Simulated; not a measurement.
# Ca3Al2O8, r2SCAN: a self-consistent calculation at fixed positions

Program: an electronic-structure code (development build), plane waves with its own PAW datasets. The cell is a known structure type with other elements put in, at an estimated volume. It was generated, and needn't be a real material.

## Input

Lengths are in Å, energies in eV and positions fractional. Keys for the starting density, mixing and convergence are left out.

```yaml
crystal:
  lattice:
    - [0.0, 5.429179, 0.0]
    - [4.832562, -2.714589, 0.0]
    - [-1.629985, 2.714589, -6.299275]
  atoms:
    - { symbol: Ca, position: [0.0, 0.0, 0.0] }
    - { symbol: Ca, position: [0.7997, 0.1992, 0.5998] }
    - { symbol: Ca, position: [0.2003, 0.8008, 0.4002] }
    - { symbol: Al, position: [0.5926, 0.4032, 0.218] }
    - { symbol: Al, position: [0.4074, 0.5968, 0.782] }
    - { symbol: O, position: [0.734, 0.761, 0.293] }
    - { symbol: O, position: [0.266, 0.239, 0.707] }
    - { symbol: O, position: [0.674, 0.306, 0.958] }
    - { symbol: O, position: [0.326, 0.694, 0.042] }
    - { symbol: O, position: [0.7867, 0.7296, 0.6942] }
    - { symbol: O, position: [0.7513, 0.2704, 0.3058] }
    - { symbol: O, position: [0.2133, 0.2704, 0.3058] }
    - { symbol: O, position: [0.2487, 0.7296, 0.6942] }
kpoints:
  mp_grid: { grid: [4, 4, 3], shift: [0.0, 0.5, 0.5] }
magnetization:
  spin_polarized: false
scf:
  occupations: { method: cold, width: 0.1809 }
  lower_state_search: "off"
hamiltonian:
  pseudopotentials: { kind: paw }
  xc: r2scan
basis:
  ecutwfc: 500
```

## Result

- Free energy: -11102.6524 eV per cell, -854.0502 eV per atom (its zero depends on the PAW datasets)
- Energy extrapolated to zero smearing: -11102.6553 eV per cell
- Valence electrons: 84
- k-points at the start of the run: 24
- Spin: not polarised

Electrons near each atom are the smooth valence density's integral over a sphere (radii in Å: Ca 1.40, Al 1.40, O 0.95). The spheres may overlap, only waves up to 11 Å⁻¹ are summed, and the values aren't ionic charges.

| Atom | Electrons |
|---|---|
| Ca 1 | 8.41 |
| Ca 2 | 8.46 |
| Ca 3 | 8.46 |
| Al 4 | 5.35 |
| Al 5 | 5.35 |
| O 6 | 5.68 |
| O 7 | 5.68 |
| O 8 | 5.67 |
| O 9 | 5.67 |
| O 10 | 5.65 |
| O 11 | 5.65 |
| O 12 | 5.65 |
| O 13 | 5.65 |

Long-wave Fourier components of the smooth valence density, as its integral over the cell times exp(-iG·r), in electrons:

| h k l | d, Å | Re | Im |
|---|---|---|---|
| 0 0 1 | 6.299 | -4.26 | 0.00 |
| 0 1 0 | 4.678 | 4.03 | 0.00 |
| 1 0 0 | 4.593 | 6.15 | 0.00 |
| 1 -1 1 | 4.593 | 6.15 | 0.00 |
| 0 1 -1 | 4.308 | 0.65 | 0.00 |
| 1 -1 0 | 4.230 | -0.76 | 0.00 |
| 1 0 1 | 4.230 | -0.76 | 0.00 |
| 0 1 1 | 3.373 | -0.03 | 0.00 |
| 1 0 -1 | 3.346 | -3.25 | 0.00 |
| 1 -1 2 | 3.346 | -3.25 | 0.00 |
| 0 0 2 | 3.150 | -5.84 | 0.00 |
| 0 1 -2 | 2.982 | 4.98 | 0.00 |
| 1 -1 -1 | 2.951 | 4.29 | 0.00 |
| 1 0 2 | 2.951 | 4.29 | 0.00 |

This state isn't known to be the ground state.
